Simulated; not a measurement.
# Na2Al2H8, a composed functional: a self-consistent calculation at fixed positions

Program: an electronic-structure code (development build), plane waves with its own PAW datasets. The cell is a known structure type with other elements put in, at an estimated volume, with no exact symmetry. It was generated, and needn't be a real material.

## Input

Lengths are in Å, energies in eV and positions fractional. Keys for the starting density, mixing and convergence are left out.

```yaml
crystal:
  lattice:
    - [-0.00125064, 4.87719441, 0.0012466]
    - [4.87115334, -0.00125064, -0.05123588]
    - [2.49095997, 2.43660961, -5.3497428]
  atoms:
    - { symbol: Na, position: [0.368322, 0.137591, 0.751953] }
    - { symbol: Na, position: [0.616026, 0.875227, 0.248677] }
    - { symbol: Al, position: [0.878914, 0.640175, 0.735294] }
    - { symbol: Al, position: [0.128667, 0.390545, 0.248652] }
    - { symbol: H, position: [0.631697, 0.302151, 0.922321] }
    - { symbol: H, position: [0.810512, 0.451734, 0.410918] }
    - { symbol: H, position: [0.941857, 0.79511, 0.922541] }
    - { symbol: H, position: [0.285884, 0.130655, 0.420407] }
    - { symbol: H, position: [0.368395, 0.697072, 0.082907] }
    - { symbol: H, position: [0.197037, 0.565217, 0.580524] }
    - { symbol: H, position: [0.053606, 0.222199, 0.083675] }
    - { symbol: H, position: [0.724806, 0.862376, 0.584485] }
kpoints:
  mp_grid: { grid: [4, 4, 4], shift: [0.0, 0.5, 0.0] }
magnetization:
  spin_polarized: false
scf:
  occupations: { method: gaussian, width: 0.0709 }
  lower_state_search: "off"
hamiltonian:
  pseudopotentials: { kind: paw }
  xc:
    exchange: { pbe: { weight: 1.0, kappa: 0.534, mu: 0.2746 } }
    correlation: { pbe: { weight: 1.0, beta: 0.079 } }
basis:
  ecutwfc: 420
```

## Result

- Free energy: -4187.4877 eV per cell, -348.9573 eV per atom (its zero depends on the PAW datasets)
- Energy extrapolated to zero smearing: -4187.4877 eV per cell
- Valence electrons: 32
- k-points at the start of the run: 32
- Spin: not polarised

Electrons near each atom are the smooth valence density's integral over a sphere (radii in Å: Na 1.40, Al 1.40, H 0.66). The spheres may overlap, only waves up to 11 Å⁻¹ are summed, and the values aren't ionic charges.

| Atom | Electrons |
|---|---|
| Na 1 | 8.29 |
| Na 2 | 8.31 |
| Al 3 | 2.43 |
| Al 4 | 2.44 |
| H 5 | 0.68 |
| H 6 | 0.71 |
| H 7 | 0.67 |
| H 8 | 0.68 |
| H 9 | 0.72 |
| H 10 | 0.71 |
| H 11 | 0.68 |
| H 12 | 0.73 |

Long-wave Fourier components of the smooth valence density, as the integral over the cell of the density times exp(-iG·r), in electrons:

| h k l | d, Å | Re | Im |
|---|---|---|---|
| 0 0 1 | 5.324 | 0.09 | -0.09 |
| 0 1 1 | 4.465 | 8.59 | -0.41 |
| 1 0 0 | 4.435 | -8.06 | -0.55 |
| 1 0 1 | 4.433 | 7.70 | 0.50 |
| 0 1 0 | 4.394 | 7.69 | -0.16 |
| 1 -1 0 | 3.447 | 0.48 | 0.02 |
| 1 1 1 | 3.445 | -0.70 | 0.05 |
| 1 -1 -1 | 2.914 | -13.8 | -1.23 |
| 1 1 2 | 2.912 | 14.1 | 0.13 |
| 0 1 2 | 2.897 | -6.91 | 0.45 |
| 1 -1 1 | 2.874 | 14.0 | 1.43 |
| 1 1 0 | 2.873 | -13.9 | 0.00 |
| 1 0 -1 | 2.870 | -7.79 | -0.45 |
| 1 0 2 | 2.869 | 7.94 | 0.33 |

This state isn't known to be the ground state.
